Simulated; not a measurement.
# Ho2Cr2O8, r2SCAN: a self-consistent calculation at fixed positions

Program: an electronic-structure code (development build), plane waves with its own PAW datasets. The cell matches entry 1008139 of the Crystallography Open Database, at 0.972 times its volume per atom.

## Input

Lengths are in Å, energies in eV and positions fractional. Keys for the starting density, mixing and convergence are left out.

```yaml
crystal:
  lattice:
    - [-3.526693, 3.526693, 3.098239]
    - [3.526693, -3.526693, 3.098239]
    - [3.526693, 3.526693, -3.098239]
  atoms:
    - { symbol: Ho, position: [0.0, 0.0, 0.0] }
    - { symbol: Ho, position: [0.75, 0.25, 0.5] }
    - { symbol: Cr, position: [0.5, 0.5, 0.0] }
    - { symbol: Cr, position: [0.25, 0.75, 0.5] }
    - { symbol: O, position: [0.514, 0.332, 0.182] }
    - { symbol: O, position: [0.082, 0.4, 0.318] }
    - { symbol: O, position: [0.15, 0.332, 0.818] }
    - { symbol: O, position: [0.082, 0.764, 0.682] }
    - { symbol: O, position: [0.236, 0.918, 0.318] }
    - { symbol: O, position: [0.668, 0.486, 0.818] }
    - { symbol: O, position: [0.6, 0.918, 0.682] }
    - { symbol: O, position: [0.668, 0.85, 0.182] }
kpoints:
  mp_grid: { grid: [4, 4, 4], shift: [0.5, 0.5, 0.5] }
magnetization:
  spin_polarized: false
scf:
  occupations: { method: fermi_dirac, width: 0.0116 }
  lower_state_search: standard
hamiltonian:
  pseudopotentials: { kind: paw }
  xc: r2scan
basis:
  ecutwfc: 500
```

## Result

- Free energy: -33980.8780 eV per cell, -2831.7398 eV per atom (its zero depends on the PAW datasets)
- Energy extrapolated to zero smearing: -33980.8648 eV per cell
- Valence electrons: 118
- k-points at the start of the run: 32 (the crystal's symmetry wasn't imposed)
- Spin: not polarised

Electrons near each atom are the smooth valence density's integral over a sphere (radii in Å: Ho 1.40, Cr 1.40, O 0.95). The spheres may overlap, only waves up to 11 Å⁻¹ are summed, and the values aren't ionic charges.

| Atom | Electrons |
|---|---|
| Ho 1 | 18.96 |
| Ho 2 | 18.96 |
| Cr 3 | 16.79 |
| Cr 4 | 16.79 |
| O 5 | 5.79 |
| O 6 | 5.79 |
| O 7 | 5.79 |
| O 8 | 5.79 |
| O 9 | 5.79 |
| O 10 | 5.79 |
| O 11 | 5.79 |
| O 12 | 5.79 |

Long-wave Fourier components of the smooth valence density, as its integral over the cell times exp(-iG·r), in electrons:

| h k l | d, Å | Re | Im |
|---|---|---|---|
| 0 1 0 | 4.655 | 3.51 | -3.51 |
| 0 1 -1 | 4.655 | 3.52 | 3.52 |
| 1 0 0 | 4.655 | 3.52 | 3.52 |
| 1 0 -1 | 4.655 | 3.51 | -3.51 |
| 1 -1 1 | 3.527 | 56.5 | 0.00 |
| 1 -1 -1 | 3.527 | 56.5 | 0.00 |
| 1 1 -1 | 3.098 | 0.00 | 0.02 |
| 0 1 1 | 2.811 | -2.81 | -2.81 |
| 0 1 -2 | 2.811 | -2.82 | 2.82 |
| 1 0 1 | 2.811 | -2.82 | 2.82 |
| 1 0 -2 | 2.811 | -2.81 | -2.81 |
| 1 -2 0 | 2.811 | -2.81 | 2.81 |
| 1 -2 1 | 2.811 | -2.82 | -2.82 |
| 2 -1 0 | 2.811 | -2.82 | 2.82 |

This state isn't known to be the ground state.
